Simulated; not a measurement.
# Cl, HSE06: a self-consistent calculation at fixed positions

Program: an electronic-structure code (development build), plane waves with its own PAW datasets. The system is an isolated atom, molecule or cluster in a periodic box.

## Input

Lengths are in Å, energies in eV and positions fractional. Keys for the starting density, mixing and convergence are left out.

```yaml
crystal:
  lattice:
    - [11.429486, 0.0, 0.0]
    - [0.0, 11.294226, 0.0]
    - [0.0, 0.0, 10.908636]
  atoms:
    - { symbol: Cl, position: [0.5, 0.5, 0.5], spin: 0.7 }
  symmetry: { detect: false, time_reversal: true }
kpoints:
  mp_grid: { grid: [1, 1, 1], shift: [0, 0, 0] }
magnetization:
  spin_polarized: true
scf:
  occupations: { method: fermi_dirac, width: 0.0167 }
hamiltonian:
  pseudopotentials: { kind: paw }
  xc: hse06
basis:
  ecutwfc: 420
```

## Result

- Free energy: -1078.7553 eV per cell, -1078.7553 eV per atom (its zero depends on the PAW datasets)
- Valence electrons: 7
- k-points at the start of the run: 1
- Spin: collinear
- Total spin moment of the cell: about 1.0 μB

Electrons near each atom are the smooth valence density's integral over a sphere (radii in Å: Cl 1.28). The spheres may overlap, only waves up to 11 Å⁻¹ are summed, and the values aren't ionic charges. The spin moments are the program's own, from other spheres that don't overlap.

| Atom | Electrons | Spin moment, μB |
|---|---|---|
| Cl 1 | 5.83 | 1.00 |

Long-wave Fourier components of the smooth valence density, as its integral over the cell times exp(-iG·r), in electrons:

| h k l | d, Å | Re | Im |
|---|---|---|---|
| 1 0 0 | 11.430 | -6.62 | 0.00 |
| 0 1 0 | 11.294 | -6.64 | 0.00 |
| 0 0 1 | 10.909 | -6.63 | 0.00 |
| 1 1 0 | 8.034 | 6.29 | 0.00 |
| 1 -1 0 | 8.034 | 6.29 | 0.00 |
| 1 0 1 | 7.891 | 6.28 | 0.00 |
| 1 0 -1 | 7.891 | 6.28 | 0.00 |
| 0 1 1 | 7.846 | 6.24 | 0.00 |
| 0 1 -1 | 7.846 | 6.35 | 0.00 |
| 1 1 1 | 6.469 | -5.91 | 0.00 |
| 1 1 -1 | 6.469 | -6.02 | 0.00 |
| 1 -1 1 | 6.469 | -6.02 | 0.00 |
| 1 -1 -1 | 6.469 | -5.91 | 0.00 |
| 2 0 0 | 5.715 | 5.63 | 0.00 |

This state isn't known to be the ground state.
